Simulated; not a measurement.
# O3PbTi, PBEsol with spin-orbit coupling: a self-consistent calculation at fixed positions

Program: an electronic-structure code (development build), plane waves with its own PAW datasets. The cell is strained, with displaced atoms. It was generated, and needn't be a real material.

## Input

Lengths are in Å, energies in eV and positions fractional. Keys for the starting density, mixing and convergence are left out.

```yaml
crystal:
  lattice:
    - [4.00977392, 0.05700778, -0.02783489]
    - [0.05700778, 3.88701248, 0.04797761]
    - [-0.02948121, 0.0508153, 4.32665387]
  atoms:
    - { symbol: O, position: [0.49081525, 0.0101696, 0.6215741] }
    - { symbol: O, position: [0.995124, 0.51063897, 0.61245506] }
    - { symbol: O, position: [0.49565179, 0.51173601, 0.1254608] }
    - { symbol: Pb, position: [0.9980869, 0.01567187, 0.00612732] }
    - { symbol: Ti, position: [0.49792481, 0.52049974, 0.52418044], spin: 1, spin_axis: [-0.00681, 0.01174, 0.99991] }
kpoints:
  mp_grid: { grid: [5, 5, 4], shift: [0.0, 0.5, 0.5] }
magnetization:
  noncollinear: true
  spin_orbit: true
scf:
  occupations: { method: fermi_dirac }
hamiltonian:
  pseudopotentials: { kind: paw_fr }
  xc: pbesol
basis:
  ecutwfc: 420
```

## Result

- Free energy: -15952.9271 eV per cell, -3190.5854 eV per atom (its zero depends on the PAW datasets)
- Energy extrapolated to zero smearing: -15952.9271 eV per cell
- Valence electrons: 44
- k-points at the start of the run: 100
- Spin: spinor wavefunctions, with every site's spin moment under 0.01 μB

Electrons near each atom are the smooth valence density's integral over a sphere (radii in Å: O 0.95, Pb 1.40, Ti 1.40). The spheres may overlap, only waves up to 11 Å⁻¹ are summed, and the values aren't ionic charges.

| Atom | Electrons |
|---|---|
| O 1 | 5.65 |
| O 2 | 5.62 |
| O 3 | 5.67 |
| Pb 4 | 11.79 |
| Ti 5 | 11.98 |

Long-wave Fourier components of the smooth valence density, as the integral over the cell of the density times exp(-iG·r), in electrons:

| h k l | d, Å | Re | Im |
|---|---|---|---|
| 0 0 1 | 4.325 | -3.13 | 4.28 |
| 1 0 0 | 4.008 | -4.31 | -0.28 |
| 0 1 0 | 3.885 | -4.27 | 0.58 |
| 1 0 -1 | 2.961 | 11.0 | -1.44 |
| 0 1 1 | 2.926 | 11.2 | 0.59 |
| 1 0 1 | 2.919 | 10.9 | 1.77 |
| 0 1 -1 | 2.856 | 10.9 | -3.31 |
| 1 1 0 | 2.831 | 9.43 | -1.42 |
| 1 -1 0 | 2.750 | 9.15 | 1.19 |
| 1 1 1 | 2.377 | 7.83 | -7.05 |
| 1 1 -1 | 2.361 | 8.03 | 6.90 |
| 1 -1 -1 | 2.350 | 7.10 | 7.53 |
| 1 -1 1 | 2.293 | 8.22 | -6.06 |
| 0 0 2 | 2.163 | 10.5 | -11.9 |

This state isn't known to be the ground state.
